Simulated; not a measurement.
# O2RbTb, r2SCANh: a self-consistent calculation at fixed positions

Program: an electronic-structure code (development build), plane waves with its own PAW datasets. The cell is a known structure type with other elements put in, at an estimated volume. It was generated, and needn't be a real material.

## Input

Lengths are in Å, energies in eV and positions fractional. Keys for the starting density, mixing and convergence are left out.

```yaml
crystal:
  lattice:
    - [1.794038, 3.107364, 0.0]
    - [-1.794038, 3.107364, 0.0]
    - [0.0, -2.071573, 6.504119]
  atoms:
    - { symbol: O, position: [0.22, 0.22, 0.66] }
    - { symbol: O, position: [0.78, 0.78, 0.34] }
    - { symbol: Rb, position: [0.0, 0.0, 0.0] }
    - { symbol: Tb, position: [0.5, 0.5, 0.5], spin: 6.0 }
kpoints:
  mp_grid: { grid: [6, 6, 3], shift: [0, 0, 0] }
magnetization:
  spin_polarized: true
scf:
  occupations: { method: fermi_dirac }
hamiltonian:
  pseudopotentials: { kind: paw }
  xc: r2scanh
basis:
  ecutwfc: 500
```

## Result

- Free energy: -14376.9028 eV per cell, -3594.2257 eV per atom (its zero depends on the PAW datasets)
- Energy extrapolated to zero smearing: -14376.9028 eV per cell
- Valence electrons: 40
- k-points at the start of the run: 34
- Spin: collinear
- Total spin moment of the cell: about 6.0 μB

Electrons near each atom are the smooth valence density's integral over a sphere (radii in Å: O 0.95, Rb 1.40, Tb 1.40). The spheres may overlap, only waves up to 11 Å⁻¹ are summed, and the values aren't ionic charges. The spin moments are the program's own, from other spheres that don't overlap.

| Atom | Electrons | Spin moment, μB |
|---|---|---|
| O 1 | 5.71 | -0.01 |
| O 2 | 5.71 | -0.01 |
| Rb 3 | 7.49 | 0.00 |
| Tb 4 | 16.82 | 5.92 |

Long-wave Fourier components of the smooth valence density, as its integral over the cell times exp(-iG·r), in electrons:

| h k l | d, Å | Re | Im |
|---|---|---|---|
| 0 0 1 | 6.504 | -15.5 | 0.00 |
| 0 0 2 | 3.252 | 12.6 | 0.00 |
| 0 1 0 | 3.069 | -5.63 | 0.00 |
| 1 0 0 | 3.069 | -5.63 | 0.00 |
| 1 1 -1 | 3.069 | -5.63 | 0.00 |
| 0 1 -1 | 2.961 | 6.96 | 0.00 |
| 1 0 -1 | 2.961 | 6.96 | 0.00 |
| 1 1 0 | 2.961 | 6.96 | 0.00 |
| 0 1 1 | 2.621 | 19.9 | 0.00 |
| 1 1 -2 | 2.621 | 19.9 | 0.00 |
| 1 0 1 | 2.621 | 19.9 | 0.00 |
| 0 1 -2 | 2.431 | -0.43 | 0.00 |
| 1 1 1 | 2.431 | -0.43 | 0.00 |
| 1 0 -2 | 2.431 | -0.43 | 0.00 |

This state isn't known to be the ground state. A hybrid can settle in a wrong state on a partly filled d or f shell, so these values are doubtful.
